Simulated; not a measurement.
# S8I5K, r2SCAN: a self-consistent calculation at fixed positions

Program: an electronic-structure code (development build), plane waves with its own PAW datasets. The cell is a known structure type with other elements put in, at an estimated volume, with no exact symmetry. It was generated, and needn't be a real material.

## Input

Lengths are in Å, energies in eV and positions fractional. Keys for the starting density, mixing and convergence are left out.

```yaml
crystal:
  lattice:
    - [0.04647473, 3.96403338, 0.04399674]
    - [10.29733617, -1.86203389, 0.01796595]
    - [2.54351979, -0.07599939, -9.56796871]
  atoms:
    - { symbol: S, position: [0.003485, 0.13705, 0.176139] }
    - { symbol: S, position: [0.904798, 0.825645, 0.864162] }
    - { symbol: S, position: [0.214608, 0.48828, 0.809944] }
    - { symbol: S, position: [0.723683, 0.528524, 0.138117] }
    - { symbol: I, position: [0.044921, 0.999239, 0.994531] }
    - { symbol: I, position: [0.284203, 0.691448, 0.968091] }
    - { symbol: I, position: [0.642349, 0.287196, 0.039443] }
    - { symbol: I, position: [0.304239, 0.594563, 0.351763] }
    - { symbol: I, position: [0.669963, 0.394364, 0.675613] }
    - { symbol: S, position: [0.6657, 0.161779, 0.832541] }
    - { symbol: S, position: [0.421097, 0.849774, 0.143356] }
    - { symbol: S, position: [0.170603, 0.345337, 0.504341] }
    - { symbol: S, position: [0.780741, 0.670594, 0.504935] }
    - { symbol: K, position: [0.471906, 0.966161, 0.529741] }
kpoints:
  mp_grid: { grid: [5, 2, 2], shift: [0.0, 0.0, 0.5] }
magnetization:
  spin_polarized: false
scf:
  occupations: { method: fermi_dirac }
  lower_state_search: "off"
hamiltonian:
  pseudopotentials: { kind: paw }
  xc: r2scan
basis:
  ecutwfc: 500
```

## Result

- Free energy: -46417.5474 eV per cell, -3315.5391 eV per atom (its zero depends on the PAW datasets)
- Energy extrapolated to zero smearing: -46417.3998 eV per cell
- Valence electrons: 142
- k-points at the start of the run: 10
- Spin: not polarised

Electrons near each atom are the smooth valence density's integral over a sphere (radii in Å: S 1.32, I 1.40, K 1.40). The spheres may overlap, only waves up to 11 Å⁻¹ are summed, and the values aren't ionic charges.

| Atom | Electrons |
|---|---|
| S 1 | 5.24 |
| S 2 | 5.50 |
| S 3 | 5.13 |
| S 4 | 5.09 |
| I 5 | 15.10 |
| I 6 | 15.11 |
| I 7 | 15.01 |
| I 8 | 14.91 |
| I 9 | 14.95 |
| S 10 | 5.28 |
| S 11 | 5.24 |
| S 12 | 5.17 |
| S 13 | 5.14 |
| K 14 | 7.77 |

Long-wave Fourier components of the smooth valence density, as its integral over the cell times exp(-iG·r), in electrons:

| h k l | d, Å | Re | Im |
|---|---|---|---|
| 0 1 0 | 9.981 | -15.8 | 1.64 |
| 0 0 1 | 9.576 | 29.1 | 3.64 |
| 0 1 1 | 7.997 | 28.6 | -2.28 |
| 0 1 -1 | 6.173 | 8.49 | 0.13 |
| 0 2 0 | 4.991 | 3.68 | -0.49 |
| 0 2 1 | 4.972 | -34.6 | -3.85 |
| 0 1 2 | 4.820 | -5.81 | 3.71 |
| 0 0 2 | 4.788 | 30.0 | -2.13 |
| 0 2 -1 | 4.027 | 5.53 | -3.99 |
| 0 2 2 | 3.998 | 17.1 | -1.34 |
| 0 1 -2 | 3.945 | 36.8 | 9.16 |
| 1 0 0 | 3.908 | -10.1 | -3.73 |
| 1 -1 0 | 3.866 | -13.0 | -2.48 |
| 1 -1 -1 | 3.676 | -16.0 | -6.60 |

This state isn't known to be the ground state.
